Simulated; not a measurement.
# Tb2Pd4, PBE +U: a self-consistent calculation at fixed positions

Program: an electronic-structure code (development build), plane waves with its own PAW datasets. The cell is strained, with displaced atoms. It was generated, and needn't be a real material.

## Input

Lengths are in Å, energies in eV and positions fractional. Keys for the starting density, mixing and convergence are left out.

```yaml
crystal:
  lattice:
    - [-1.910029, 5.966252, 4.738371]
    - [4.07418, 0.037885, 0.057871]
    - [1.985798, 2.093415, -4.836515]
  atoms:
    - { symbol: Tb, position: [0.004602, 0.013394, 0.991837], spin: 6.0 }
    - { symbol: Tb, position: [0.492425, 0.988143, 0.510431], spin: 6.0 }
    - { symbol: Pd, position: [0.380236, 0.28803, 0.888103], spin: 1.0 }
    - { symbol: Pd, position: [0.858569, 0.264328, 0.35953], spin: 1.0 }
    - { symbol: Pd, position: [0.126051, 0.703491, 0.623397], spin: 1.0 }
    - { symbol: Pd, position: [0.612066, 0.716902, 0.108056], spin: 1.0 }
kpoints:
  mp_grid: { grid: [3, 5, 4], shift: [0.0, 0.5, 0.0] }
magnetization:
  spin_polarized: true
scf:
  occupations: { method: fermi_dirac }
hamiltonian:
  pseudopotentials: { kind: paw }
  xc: pbe
  hubbard:
    projectors: all-electron-ortho-atomic
    sites: [{ species: Tb, l: f, u_eff: 6.68 }]
basis:
  ecutwfc: 420
```

## Result

- Free energy: -47780.0351 eV per cell, -7963.3392 eV per atom (its zero depends on the PAW datasets)
- Energy extrapolated to zero smearing: -47779.9595 eV per cell
- Valence electrons: 110
- k-points at the start of the run: 31
- Spin: collinear
- Total spin moment of the cell: about 12.5 μB

Electrons near each atom are the smooth valence density's integral over a sphere (radii in Å: Tb 1.40, Pd 1.40). The spheres may overlap, only waves up to 11 Å⁻¹ are summed, and the values aren't ionic charges. The spin moments are the program's own, from other spheres that don't overlap.

| Atom | Electrons | Spin moment, μB |
|---|---|---|
| Tb 1 | 16.49 | 6.12 |
| Tb 2 | 16.52 | 6.11 |
| Pd 3 | 17.22 | -0.04 |
| Pd 4 | 17.12 | -0.04 |
| Pd 5 | 17.15 | -0.04 |
| Pd 6 | 17.20 | -0.04 |

Long-wave Fourier components of the smooth valence density, as its integral over the cell times exp(-iG·r), in electrons:

| h k l | d, Å | Re | Im |
|---|---|---|---|
| 1 0 0 | 7.373 | -2.64 | -0.83 |
| 0 0 1 | 5.098 | 2.95 | 0.97 |
| 1 0 -1 | 4.838 | -30.8 | 0.29 |
| 0 1 0 | 3.793 | 15.3 | -0.55 |
| 1 0 1 | 3.752 | 25.0 | 0.18 |
| 1 -1 -1 | 3.715 | 38.6 | 0.17 |
| 2 0 0 | 3.687 | 26.2 | 0.35 |
| 0 1 1 | 3.589 | -3.66 | -2.99 |
| 1 -1 0 | 3.569 | -1.16 | 3.12 |
| 2 0 -1 | 3.455 | 1.67 | -3.45 |
| 1 1 0 | 3.206 | 2.79 | -0.72 |
| 2 -1 -1 | 3.100 | 0.69 | -3.55 |
| 1 1 1 | 2.892 | -20.6 | -5.03 |
| 2 -1 0 | 2.837 | -21.1 | -0.80 |

This state isn't known to be the ground state. An open f shell has many self-consistent states, and a run often ends in a higher one.
